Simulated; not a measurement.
# Ga6Fe10, r2SCAN: a self-consistent calculation at fixed positions

Program: an electronic-structure code (development build), plane waves with its own PAW datasets. The cell is a known structure type with other elements put in, at an estimated volume. It was generated, and needn't be a real material.

## Input

Lengths are in Å, energies in eV and positions fractional. Keys for the starting density, mixing and convergence are left out.

```yaml
crystal:
  lattice:
    - [7.208188, 0.0, 0.0]
    - [-3.604094, 6.242475, 0.0]
    - [0.0, 0.0, 4.884266]
  atoms:
    - { symbol: Ga, position: [0.6, 0.0, 0.25] }
    - { symbol: Ga, position: [0.6, 0.6, 0.75] }
    - { symbol: Ga, position: [0.0, 0.6, 0.25] }
    - { symbol: Ga, position: [0.4, 0.0, 0.75] }
    - { symbol: Ga, position: [0.4, 0.4, 0.25] }
    - { symbol: Ga, position: [0.0, 0.4, 0.75] }
    - { symbol: Fe, position: [0.3333, 0.6667, 0.0] }
    - { symbol: Fe, position: [0.6666, 0.3333, 0.5] }
    - { symbol: Fe, position: [0.6667, 0.3333, 0.0] }
    - { symbol: Fe, position: [0.3334, 0.6667, 0.5] }
    - { symbol: Fe, position: [0.23, 0.0, 0.25] }
    - { symbol: Fe, position: [0.23, 0.23, 0.75] }
    - { symbol: Fe, position: [0.0, 0.23, 0.25] }
    - { symbol: Fe, position: [0.77, 0.0, 0.75] }
    - { symbol: Fe, position: [0.77, 0.77, 0.25] }
    - { symbol: Fe, position: [0.0, 0.77, 0.75] }
kpoints:
  mp_grid: { grid: [3, 3, 4], shift: [0.0, 0.0, 0.5] }
magnetization:
  spin_polarized: false
scf:
  occupations: { method: fermi_dirac }
  lower_state_search: "off"
hamiltonian:
  pseudopotentials: { kind: paw }
  xc: r2scan
basis:
  ecutwfc: 500
```

## Result

- Free energy: -67589.3550 eV per cell, -4224.3347 eV per atom (its zero depends on the PAW datasets)
- Energy extrapolated to zero smearing: -67588.9250 eV per cell
- Valence electrons: 238
- k-points at the start of the run: 12
- Spin: not polarised

Electrons near each atom are the smooth valence density's integral over a sphere (radii in Å: Ga 1.40, Fe 1.40). The spheres may overlap, only waves up to 11 Å⁻¹ are summed, and the values aren't ionic charges.

| Atom | Electrons |
|---|---|
| Ga 1 | 12.43 |
| Ga 2 | 12.43 |
| Ga 3 | 12.43 |
| Ga 4 | 12.43 |
| Ga 5 | 12.43 |
| Ga 6 | 12.43 |
| Fe 7 | 15.92 |
| Fe 8 | 15.92 |
| Fe 9 | 15.92 |
| Fe 10 | 15.92 |
| Fe 11 | 15.45 |
| Fe 12 | 15.45 |
| Fe 13 | 15.45 |
| Fe 14 | 15.45 |
| Fe 15 | 15.45 |
| Fe 16 | 15.45 |

Long-wave Fourier components of the smooth valence density, as its integral over the cell times exp(-iG·r), in electrons:

| h k l | d, Å | Re | Im |
|---|---|---|---|
| 0 1 0 | 6.242 | -7.13 | 0.00 |
| 1 0 0 | 6.242 | -7.15 | 0.00 |
| 1 -1 0 | 6.242 | -7.15 | 0.00 |
| 1 1 0 | 3.604 | 6.27 | 0.00 |
| 1 -2 0 | 3.604 | 6.27 | 0.00 |
| 2 -1 0 | 3.604 | 6.27 | 0.00 |
| 0 2 0 | 3.121 | -15.3 | 0.00 |
| 2 0 0 | 3.121 | -15.3 | 0.00 |
| 2 -2 0 | 3.121 | -15.3 | 0.00 |
| 1 1 1 | 2.900 | -0.90 | 0.00 |
| 1 1 -1 | 2.900 | 0.90 | 0.00 |
| 1 -2 1 | 2.900 | -0.90 | 0.00 |
| 1 -2 -1 | 2.900 | 0.90 | 0.00 |
| 2 -1 1 | 2.900 | 0.90 | 0.00 |

This state isn't known to be the ground state.
